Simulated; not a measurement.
# Cu2Ba2O4, PBE +U: a self-consistent calculation at fixed positions

Program: an electronic-structure code (development build), plane waves with its own PAW datasets. The cell is a known structure type with other elements put in, at an estimated volume. It was generated, and needn't be a real material. It carries a charge of -1 e.

## Input

Lengths are in Å, energies in eV and positions fractional. Keys for the starting density, mixing and convergence are left out.

```yaml
crystal:
  lattice:
    - [0.0, 3.936309, 3.936309]
    - [3.936309, 0.0, 3.936309]
    - [3.936309, 3.936309, 0.0]
  atoms:
    - { symbol: Cu, position: [0.125, 0.125, 0.125], spin: 1.0 }
    - { symbol: Cu, position: [0.875, 0.875, 0.875], spin: 1.0 }
    - { symbol: Ba, position: [0.375, 0.375, 0.375] }
    - { symbol: Ba, position: [0.625, 0.625, 0.625] }
    - { symbol: O, position: [0.0, 0.0, 0.0] }
    - { symbol: O, position: [0.5, 0.0, 0.0] }
    - { symbol: O, position: [0.0, 0.0, 0.5] }
    - { symbol: O, position: [0.0, 0.5, 0.0] }
kpoints:
  mp_grid: { grid: [4, 4, 4], shift: [0.0, 0.0, 0.0] }
magnetization:
  spin_polarized: true
scf:
  occupations: { method: gaussian, width: 0.035 }
hamiltonian:
  pseudopotentials: { kind: paw }
  xc: pbe
  hubbard:
    projectors: all-electron-ortho-atomic
    sites: [{ species: Cu, l: d, u_eff: 3.72 }]
    double_counting: amf
total_charge: -1
basis:
  ecutwfc: 420
```

## Result

- Free energy: -27400.3276 eV per cell, -3425.0410 eV per atom (its zero depends on the PAW datasets)
- Energy extrapolated to zero smearing: -27400.3249 eV per cell
- Valence electrons: 83
- k-points at the start of the run: 8
- Spin: collinear
- Total spin moment of the cell: about 2.7 μB

Electrons near each atom are the smooth valence density's integral over a sphere (radii in Å: Cu 1.40, Ba 1.40, O 0.95). The spheres may overlap, only waves up to 11 Å⁻¹ are summed, and the values aren't ionic charges. The spin moments are the program's own, from other spheres that don't overlap.

| Atom | Electrons | Spin moment, μB |
|---|---|---|
| Cu 1 | 21.54 | 0.42 |
| Cu 2 | 21.54 | 0.42 |
| Ba 3 | 7.50 | 0.28 |
| Ba 4 | 7.50 | 0.28 |
| O 5 | 5.84 | 0.13 |
| O 6 | 5.84 | 0.13 |
| O 7 | 5.84 | 0.13 |
| O 8 | 5.84 | 0.13 |

Long-wave Fourier components of the smooth valence density, as the integral over the cell of the density times exp(-iG·r), in electrons:

| h k l | d, Å | Re | Im |
|---|---|---|---|
| 0 1 0 | 4.545 | 26.0 | 0.00 |
| 1 0 0 | 4.545 | 26.0 | 0.00 |
| 1 1 1 | 4.545 | -26.0 | 0.00 |
| 0 0 1 | 4.545 | 26.0 | 0.00 |
| 1 2 1 | 2.783 | -33.7 | 0.00 |
| 2 1 1 | 2.783 | -33.7 | 0.00 |
| 0 1 -1 | 2.783 | 33.7 | 0.00 |
| 1 0 -1 | 2.783 | 33.7 | 0.00 |
| 1 1 2 | 2.783 | -33.7 | 0.00 |
| 1 -1 0 | 2.783 | 33.7 | 0.00 |
| 1 2 2 | 2.374 | -7.88 | 0.00 |
| 2 1 2 | 2.374 | -7.88 | 0.00 |
| 0 2 1 | 2.374 | -7.88 | 0.00 |
| 2 0 1 | 2.374 | -7.88 | 0.00 |

This state isn't known to be the ground state.
